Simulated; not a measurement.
# Mg2Ge2Ba, PBEsol: a self-consistent calculation at fixed positions

Program: an electronic-structure code (development build), plane waves with its own PAW datasets. The cell matches entry 7222655 of the Crystallography Open Database, at 1.011 times its volume per atom.

## Input

Lengths are in Å, energies in eV and positions fractional. Keys for the starting density, mixing and convergence are left out.

```yaml
crystal:
  lattice:
    - [0.0, 4.686697, 0.0]
    - [4.686697, 0.0, 0.0]
    - [2.343348, 2.343348, -5.685254]
  atoms:
    - { symbol: Mg, position: [0.75, 0.25, 0.5] }
    - { symbol: Mg, position: [0.25, 0.75, 0.5] }
    - { symbol: Ge, position: [0.386, 0.386, 0.228] }
    - { symbol: Ge, position: [0.614, 0.614, 0.772] }
    - { symbol: Ba, position: [0.0, 0.0, 0.0] }
kpoints:
  mp_grid: { grid: [4, 4, 3], shift: [0.0, 0.0, 0.0] }
magnetization:
  spin_polarized: false
scf:
  occupations: { method: cold, width: 0.0865 }
  lower_state_search: "off"
hamiltonian:
  pseudopotentials: { kind: paw }
  xc: pbesol
basis:
  ecutwfc: 420
```

## Result

- Free energy: -18196.2357 eV per cell, -3639.2471 eV per atom (its zero depends on the PAW datasets)
- Energy extrapolated to zero smearing: -18196.2359 eV per cell
- Valence electrons: 58
- k-points at the start of the run: 17
- Spin: not polarised

Electrons near each atom are the smooth valence density's integral over a sphere (radii in Å: Mg 1.40, Ge 1.40, Ba 1.40). The spheres may overlap, only waves up to 11 Å⁻¹ are summed, and the values aren't ionic charges.

| Atom | Electrons |
|---|---|
| Mg 1 | 8.95 |
| Mg 2 | 8.95 |
| Ge 3 | 12.97 |
| Ge 4 | 12.97 |
| Ba 5 | 7.36 |

Long-wave Fourier components of the smooth valence density, as its integral over the cell times exp(-iG·r), in electrons:

| h k l | d, Å | Re | Im |
|---|---|---|---|
| 0 0 1 | 5.685 | -7.09 | 0.00 |
| 0 1 0 | 4.333 | -11.7 | 0.00 |
| 0 1 1 | 4.333 | -11.7 | 0.00 |
| 1 0 0 | 4.333 | -11.7 | 0.00 |
| 1 0 1 | 4.333 | -11.7 | 0.00 |
| 1 -1 0 | 3.314 | 9.64 | 0.00 |
| 1 1 1 | 3.314 | 9.63 | 0.00 |
| 0 1 2 | 2.947 | 13.9 | 0.00 |
| 0 1 -1 | 2.947 | 13.9 | 0.00 |
| 1 0 2 | 2.947 | 13.9 | 0.00 |
| 1 0 -1 | 2.947 | 13.9 | 0.00 |
| 1 1 0 | 2.863 | 19.5 | 0.00 |
| 1 -1 1 | 2.863 | 19.5 | 0.00 |
| 1 -1 -1 | 2.863 | 19.5 | 0.00 |

This state isn't known to be the ground state.
